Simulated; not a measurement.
# Y6Ga6Mg6, PBE: a self-consistent calculation at fixed positions

Program: an electronic-structure code (development build), plane waves with its own PAW datasets. The cell is a slab in vacuum. It was generated, and needn't be a real material.

## Input

Lengths are in Å, energies in eV and positions fractional. Keys for the starting density, mixing and convergence are left out.

```yaml
crystal:
  lattice:
    - [7.05389, 0.0, 0.0]
    - [3.529451, -6.101351, 0.0]
    - [0.0, 0.0, 19.501643]
  atoms:
    - { symbol: "Y", position: [0.416319, 0.596055, 0.161] }
    - { symbol: "Y", position: [0.434958, 0.547076, 0.386017] }
    - { symbol: "Y", position: [0.024474, 0.40861, 0.165985] }
    - { symbol: "Y", position: [0.00334, 0.423051, 0.387164] }
    - { symbol: "Y", position: [0.578046, 0.969468, 0.160302] }
    - { symbol: "Y", position: [0.556654, 0.016945, 0.387056] }
    - { symbol: Ga, position: [0.319169, 0.325758, 0.053452] }
    - { symbol: Ga, position: [0.322705, 0.344529, 0.275247] }
    - { symbol: Ga, position: [0.668498, 0.666336, 0.058381] }
    - { symbol: Ga, position: [0.668016, 0.676257, 0.277506] }
    - { symbol: Ga, position: [0.990908, 0.99146, 0.162721] }
    - { symbol: Ga, position: [0.995464, 0.001611, 0.383077] }
    - { symbol: Mg, position: [0.767003, 0.244021, 0.047243] }
    - { symbol: Mg, position: [0.755873, 0.259044, 0.279515] }
    - { symbol: Mg, position: [0.002474, 0.762484, 0.054421] }
    - { symbol: Mg, position: [0.974546, 0.778792, 0.272165] }
    - { symbol: Mg, position: [0.253485, 0.997722, 0.057493] }
    - { symbol: Mg, position: [0.237696, 0.01267, 0.269642] }
kpoints:
  mp_grid: { grid: [3, 3, 1], shift: [0.0, 0.5, 0.0] }
magnetization:
  spin_polarized: false
scf:
  occupations: { method: fermi_dirac }
  lower_state_search: "off"
hamiltonian:
  pseudopotentials: { kind: paw }
  xc: pbe
basis:
  ecutwfc: 420
```

## Result

- Free energy: -57333.9475 eV per cell, -3185.2193 eV per atom (its zero depends on the PAW datasets)
- Energy extrapolated to zero smearing: -57333.7083 eV per cell
- Valence electrons: 204
- k-points at the start of the run: 5
- Spin: not polarised

Electrons near each atom are the smooth valence density's integral over a sphere (radii in Å: Y 1.40, Ga 1.40, Mg 1.40). The spheres may overlap, only waves up to 11 Å⁻¹ are summed, and the values aren't ionic charges.

| Atom | Electrons |
|---|---|
| Y 1 | 8.93 |
| Y 2 | 8.83 |
| Y 3 | 8.93 |
| Y 4 | 8.83 |
| Y 5 | 8.99 |
| Y 6 | 8.83 |
| Ga 7 | 11.97 |
| Ga 8 | 12.22 |
| Ga 9 | 12.07 |
| Ga 10 | 12.23 |
| Ga 11 | 12.21 |
| Ga 12 | 11.98 |
| Mg 13 | 8.90 |
| Mg 14 | 9.13 |
| Mg 15 | 9.01 |
| Mg 16 | 9.17 |
| Mg 17 | 9.11 |
| Mg 18 | 9.13 |

Long-wave Fourier components of the smooth valence density, as its integral over the cell times exp(-iG·r), in electrons:

| h k l | d, Å | Re | Im |
|---|---|---|---|
| 0 0 1 | 19.502 | 33.1 | -141 |
| 0 0 2 | 9.751 | -23.4 | -13.0 |
| 0 0 3 | 6.500 | 32.2 | -33.6 |
| 1 1 0 | 6.108 | 1.86 | -1.06 |
| 1 0 0 | 6.106 | 7.13 | -0.77 |
| 0 1 0 | 6.101 | 6.93 | -0.30 |
| 1 1 1 | 5.829 | -5.00 | -3.95 |
| 1 1 -1 | 5.829 | -3.22 | -0.50 |
| 1 0 1 | 5.827 | -1.85 | -7.43 |
| 1 0 -1 | 5.827 | -0.94 | 4.29 |
| 0 1 1 | 5.823 | 0.34 | -2.34 |
| 0 1 -1 | 5.823 | -1.62 | 8.96 |
| 1 1 2 | 5.176 | -3.10 | 3.55 |
| 1 1 -2 | 5.176 | 2.48 | -3.02 |

This state isn't known to be the ground state.
